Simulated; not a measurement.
# Mn2, revPBE: a self-consistent calculation at fixed positions

Program: an electronic-structure code (development build), plane waves with its own PAW datasets. The cell is a known structure type with other elements put in, at an estimated volume. It was generated, and needn't be a real material.

## Input

Lengths are in Å, energies in eV and positions fractional. Keys for the starting density, mixing and convergence are left out.

```yaml
crystal:
  lattice:
    - [2.58787757, 0.0, 0.0]
    - [-1.29393879, 2.24116772, 0.0]
    - [0.0, 0.0, 4.19236166]
  atoms:
    - { symbol: Mn, position: [0.333333333, 0.666666667, 0.25], spin: 2.65, spin_axis: [0.0, 0.0, 1.0] }
    - { symbol: Mn, position: [0.666666667, 0.333333333, 0.75], spin: 2.65, spin_axis: [0.86603, 0.0, -0.5] }
kpoints:
  mp_grid: { grid: [8, 8, 4], shift: [0.0, 0.0, 0.0] }
magnetization:
  noncollinear: true
  spin_orbit: false
scf:
  occupations: { method: methfessel_paxton, width: 0.0727 }
hamiltonian:
  pseudopotentials: { kind: paw }
  xc: revpbe
basis:
  ecutwfc: 420
```

## Result

The moments were held by a constraint that the input above leaves out: spin_locking {"lock_directions": true}.

- Free energy: -7803.9308 eV per cell, -3901.9654 eV per atom (its zero depends on the PAW datasets)
- Energy extrapolated to zero smearing: -7803.9311 eV per cell
- Valence electrons: 30
- k-points at the start of the run: 30
- Spin: spinor wavefunctions
- Total spin moment of the cell: about (1.1, 0.0, 0.7) μB

Electrons near each atom are the smooth valence density's integral over a sphere (radii in Å: Mn 1.40). The spheres may overlap, only waves up to 11 Å⁻¹ are summed, and the values aren't ionic charges. The spin moments are the program's own, under a smooth weight round each atom that overlaps its neighbours', so an atom can show some of a neighbour's spin and they needn't add up to the total.

| Atom | Electrons | Spin moment (x, y, z), μB |
|---|---|---|
| Mn 1 | 14.83 | 0.02, 0.00, 1.24 |
| Mn 2 | 14.83 | 1.08, 0.00, -0.60 |

Long-wave Fourier components of the smooth valence density, as its integral over the cell times exp(-iG·r), in electrons:

| h k l | d, Å | Re | Im |
|---|---|---|---|
| 1 0 0 | 2.241 | -8.31 | 0.00 |
| 0 1 0 | 2.241 | -8.31 | 0.00 |
| 1 -1 0 | 2.241 | -8.31 | 0.00 |
| 0 0 2 | 2.096 | -15.6 | 0.00 |
| 1 0 1 | 1.976 | -12.7 | 0.00 |
| 1 0 -1 | 1.976 | 12.7 | 0.00 |
| 1 -1 1 | 1.976 | 12.7 | 0.00 |
| 1 -1 -1 | 1.976 | -12.7 | 0.00 |
| 0 1 1 | 1.976 | 12.7 | 0.00 |
| 0 1 -1 | 1.976 | -12.7 | 0.00 |
| 1 0 2 | 1.531 | 5.35 | 0.00 |
| 1 0 -2 | 1.531 | 5.35 | 0.00 |
| 1 -1 2 | 1.531 | 5.35 | 0.00 |
| 1 -1 -2 | 1.531 | 5.35 | 0.00 |
